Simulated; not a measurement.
# Pd3BCe, a composed functional: a self-consistent calculation at fixed positions

Program: an electronic-structure code (development build), plane waves with its own PAW datasets. The cell is a known structure type with other elements put in, at an estimated volume. It was generated, and needn't be a real material.

## Input

Lengths are in Å, energies in eV and positions fractional. Keys for the starting density, mixing and convergence are left out.

```yaml
crystal:
  lattice:
    - [3.996057, 0.0, 0.0]
    - [0.0, 3.996057, 0.0]
    - [0.0, 0.0, 5.064984]
  atoms:
    - { symbol: Pd, position: [0.5, 0.5, 0.1201] }
    - { symbol: B, position: [0.5, 0.5, 0.68] }
    - { symbol: Pd, position: [0.0, 0.5, 0.5209] }
    - { symbol: Pd, position: [0.5, 0.0, 0.5209] }
    - { symbol: Ce, position: [0.0, 0.0, 0.0] }
kpoints:
  mp_grid: { grid: [5, 5, 4], shift: [0.5, 0.5, 0.0] }
magnetization:
  spin_polarized: false
scf:
  occupations: { method: fermi_dirac }
  lower_state_search: standard
hamiltonian:
  pseudopotentials: { kind: paw }
  xc: { exchange: r2scan, correlation: pbe }
basis:
  ecutwfc: 500
```

## Result

- Free energy: -27704.2811 eV per cell, -5540.8562 eV per atom (its zero depends on the PAW datasets)
- Energy extrapolated to zero smearing: -27704.1656 eV per cell
- Valence electrons: 69
- k-points at the start of the run: 18
- Spin: not polarised

Electrons near each atom are the smooth valence density's integral over a sphere (radii in Å: Pd 1.40, B 1.15, Ce 1.40). The spheres may overlap, only waves up to 11 Å⁻¹ are summed, and the values aren't ionic charges.

| Atom | Electrons |
|---|---|
| Pd 1 | 17.52 |
| B 2 | 2.96 |
| Pd 3 | 17.54 |
| Pd 4 | 17.54 |
| Ce 5 | 9.34 |

Long-wave Fourier components of the smooth valence density, as its integral over the cell times exp(-iG·r), in electrons:

| h k l | d, Å | Re | Im |
|---|---|---|---|
| 0 0 1 | 5.065 | -11.9 | -4.37 |
| 0 1 0 | 3.996 | -9.19 | 0.00 |
| 1 0 0 | 3.996 | -9.19 | 0.00 |
| 0 1 1 | 3.137 | -3.41 | 6.93 |
| 0 1 -1 | 3.137 | -3.41 | -6.93 |
| 1 0 1 | 3.137 | -3.41 | 6.93 |
| 1 0 -1 | 3.137 | -3.41 | -6.93 |
| 1 1 0 | 2.826 | -5.79 | 0.00 |
| 1 -1 0 | 2.826 | -5.79 | 0.00 |
| 0 0 2 | 2.533 | 22.5 | -15.9 |
| 1 1 1 | 2.468 | 28.9 | -8.36 |
| 1 1 -1 | 2.468 | 28.9 | 8.36 |
| 1 -1 1 | 2.468 | 28.9 | -8.36 |
| 1 -1 -1 | 2.468 | 28.9 | 8.36 |

This state isn't known to be the ground state.
